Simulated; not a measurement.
# S8Lu4Cd2, PBE: a self-consistent calculation at fixed positions

Program: an electronic-structure code (development build), plane waves with its own PAW datasets. The cell matches entry 1537166 of the Crystallography Open Database, at 1.028 times its volume per atom.

## Input

Lengths are in Å, energies in eV and positions fractional. Keys for the starting density, mixing and convergence are left out.

```yaml
crystal:
  lattice:
    - [0.0, 5.524015, 5.524015]
    - [5.524015, 0.0, 5.524015]
    - [5.524015, 5.524015, 0.0]
  atoms:
    - { symbol: S, position: [0.378, 0.378, 0.378] }
    - { symbol: S, position: [0.384, 0.872, 0.872] }
    - { symbol: S, position: [0.378, 0.378, 0.866] }
    - { symbol: S, position: [0.872, 0.384, 0.872] }
    - { symbol: S, position: [0.866, 0.378, 0.378] }
    - { symbol: S, position: [0.872, 0.872, 0.872] }
    - { symbol: S, position: [0.378, 0.866, 0.378] }
    - { symbol: S, position: [0.872, 0.872, 0.384] }
    - { symbol: Lu, position: [0.625, 0.625, 0.625] }
    - { symbol: Lu, position: [0.125, 0.625, 0.625] }
    - { symbol: Lu, position: [0.625, 0.625, 0.125] }
    - { symbol: Lu, position: [0.625, 0.125, 0.625] }
    - { symbol: Cd, position: [0.0, 0.0, 0.0] }
    - { symbol: Cd, position: [0.25, 0.25, 0.25] }
kpoints:
  mp_grid: { grid: [3, 3, 3], shift: [0.0, 0.0, 0.0] }
magnetization:
  spin_polarized: false
scf:
  occupations: { method: gaussian, width: 0.016 }
  lower_state_search: "off"
hamiltonian:
  pseudopotentials: { kind: paw }
  xc: pbe
basis:
  ecutwfc: 420
```

## Result

- Free energy: -82677.6414 eV per cell, -5905.5458 eV per atom (its zero depends on the PAW datasets)
- Energy extrapolated to zero smearing: -82677.6414 eV per cell
- Valence electrons: 188
- k-points at the start of the run: 4
- Spin: not polarised

Electrons near each atom are the smooth valence density's integral over a sphere (radii in Å: S 1.32, Lu 1.40, Cd 1.40). The spheres may overlap, only waves up to 11 Å⁻¹ are summed, and the values aren't ionic charges.

| Atom | Electrons |
|---|---|
| S 1 | 5.43 |
| S 2 | 5.43 |
| S 3 | 5.43 |
| S 4 | 5.43 |
| S 5 | 5.43 |
| S 6 | 5.43 |
| S 7 | 5.43 |
| S 8 | 5.43 |
| Lu 9 | 22.81 |
| Lu 10 | 22.81 |
| Lu 11 | 22.81 |
| Lu 12 | 22.81 |
| Cd 13 | 18.84 |
| Cd 14 | 18.84 |

Long-wave Fourier components of the smooth valence density, as its integral over the cell times exp(-iG·r), in electrons:

| h k l | d, Å | Re | Im |
|---|---|---|---|
| 0 0 1 | 6.379 | -14.6 | 14.6 |
| 0 1 0 | 6.379 | -14.6 | 14.6 |
| 1 0 0 | 6.379 | -14.6 | 14.6 |
| 1 1 1 | 6.379 | -14.6 | -14.6 |
| 0 1 -1 | 3.906 | 30.9 | 0.00 |
| 1 0 -1 | 3.906 | 30.9 | 0.00 |
| 1 1 2 | 3.906 | 30.9 | 0.00 |
| 1 2 1 | 3.906 | 30.9 | 0.00 |
| 1 -1 0 | 3.906 | 30.9 | 0.00 |
| 2 1 1 | 3.906 | 30.9 | 0.00 |
| 0 1 2 | 3.331 | 39.8 | 39.8 |
| 0 2 1 | 3.331 | 39.8 | 39.8 |
| 1 0 2 | 3.331 | 39.8 | 39.8 |
| 1 1 -1 | 3.331 | 39.8 | -39.8 |

This state isn't known to be the ground state.
